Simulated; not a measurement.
# Na4Au4O8, PBE: a self-consistent calculation at fixed positions

Program: an electronic-structure code (development build), plane waves with its own PAW datasets. The cell is a slab in vacuum. It was generated, and needn't be a real material.

## Input

Lengths are in Å, energies in eV and positions fractional. Keys for the starting density, mixing and convergence are left out.

```yaml
crystal:
  lattice:
    - [6.137534, 0.0, 0.0]
    - [0.003251, 5.821347, 0.0]
    - [0.0, 0.0, 17.761934]
  atoms:
    - { symbol: Na, position: [0.411349, 0.765887, 0.049443] }
    - { symbol: Na, position: [0.617664, 0.759713, 0.270605] }
    - { symbol: Na, position: [0.75793, 0.217776, 0.130518] }
    - { symbol: Na, position: [0.946468, 0.281901, 0.349979] }
    - { symbol: Au, position: [0.223293, 0.734215, 0.181523] }
    - { symbol: Au, position: [0.406291, 0.738104, 0.40739] }
    - { symbol: Au, position: [0.151146, 0.262278, 0.201742] }
    - { symbol: Au, position: [0.364597, 0.251887, 0.40608] }
    - { symbol: O, position: [0.757599, 0.973992, 0.000808] }
    - { symbol: O, position: [0.995564, 0.981613, 0.217488] }
    - { symbol: O, position: [0.411865, 0.504797, 0.174378] }
    - { symbol: O, position: [0.631794, 0.530163, 0.386153] }
    - { symbol: O, position: [0.427025, 0.019849, 0.173179] }
    - { symbol: O, position: [0.613628, 0.014601, 0.374198] }
    - { symbol: O, position: [0.793328, 0.512609, 0.020492] }
    - { symbol: O, position: [0.983668, 0.482198, 0.225925] }
kpoints:
  mp_grid: { grid: [3, 3, 1], shift: [0.0, 0.5, 0.0] }
magnetization:
  spin_polarized: false
scf:
  occupations: { method: fermi_dirac }
  lower_state_search: "off"
hamiltonian:
  pseudopotentials: { kind: paw }
  xc: pbe
basis:
  ecutwfc: 420
```

## Result

- Free energy: -63059.7506 eV per cell, -3941.2344 eV per atom (its zero depends on the PAW datasets)
- Energy extrapolated to zero smearing: -63059.4741 eV per cell
- Valence electrons: 160
- k-points at the start of the run: 5
- Spin: not polarised

Electrons near each atom are the smooth valence density's integral over a sphere (radii in Å: Na 1.40, Au 1.40, O 0.95). The spheres may overlap, only waves up to 11 Å⁻¹ are summed, and the values aren't ionic charges.

| Atom | Electrons |
|---|---|
| Na 1 | 8.20 |
| Na 2 | 8.31 |
| Na 3 | 8.23 |
| Na 4 | 8.24 |
| Au 5 | 18.39 |
| Au 6 | 17.94 |
| Au 7 | 18.71 |
| Au 8 | 17.69 |
| O 9 | 5.17 |
| O 10 | 5.62 |
| O 11 | 5.73 |
| O 12 | 5.55 |
| O 13 | 5.50 |
| O 14 | 5.47 |
| O 15 | 5.17 |
| O 16 | 5.82 |

Long-wave Fourier components of the smooth valence density, as the integral over the cell of the density times exp(-iG·r), in electrons:

| h k l | d, Å | Re | Im |
|---|---|---|---|
| 0 0 1 | 17.762 | 1.19 | -112 |
| 0 0 2 | 8.881 | -22.3 | 2.67 |
| 1 0 0 | 6.138 | -22.1 | -25.2 |
| 0 0 3 | 5.921 | -12.3 | -24.0 |
| 0 1 0 | 5.821 | -2.97 | 1.51 |
| 1 0 1 | 5.801 | -5.58 | 16.1 |
| 1 0 -1 | 5.801 | 44.9 | 2.84 |
| 0 1 1 | 5.532 | 0.74 | 11.4 |
| 0 1 -1 | 5.532 | 6.03 | 5.11 |
| 1 0 2 | 5.049 | -32.4 | -7.45 |
| 1 0 -2 | 5.049 | -15.1 | 40.3 |
| 0 1 2 | 4.869 | 5.98 | 4.26 |
| 0 1 -2 | 4.869 | -2.98 | 8.01 |
| 0 0 4 | 4.441 | -18.7 | 51.0 |

This state isn't known to be the ground state.
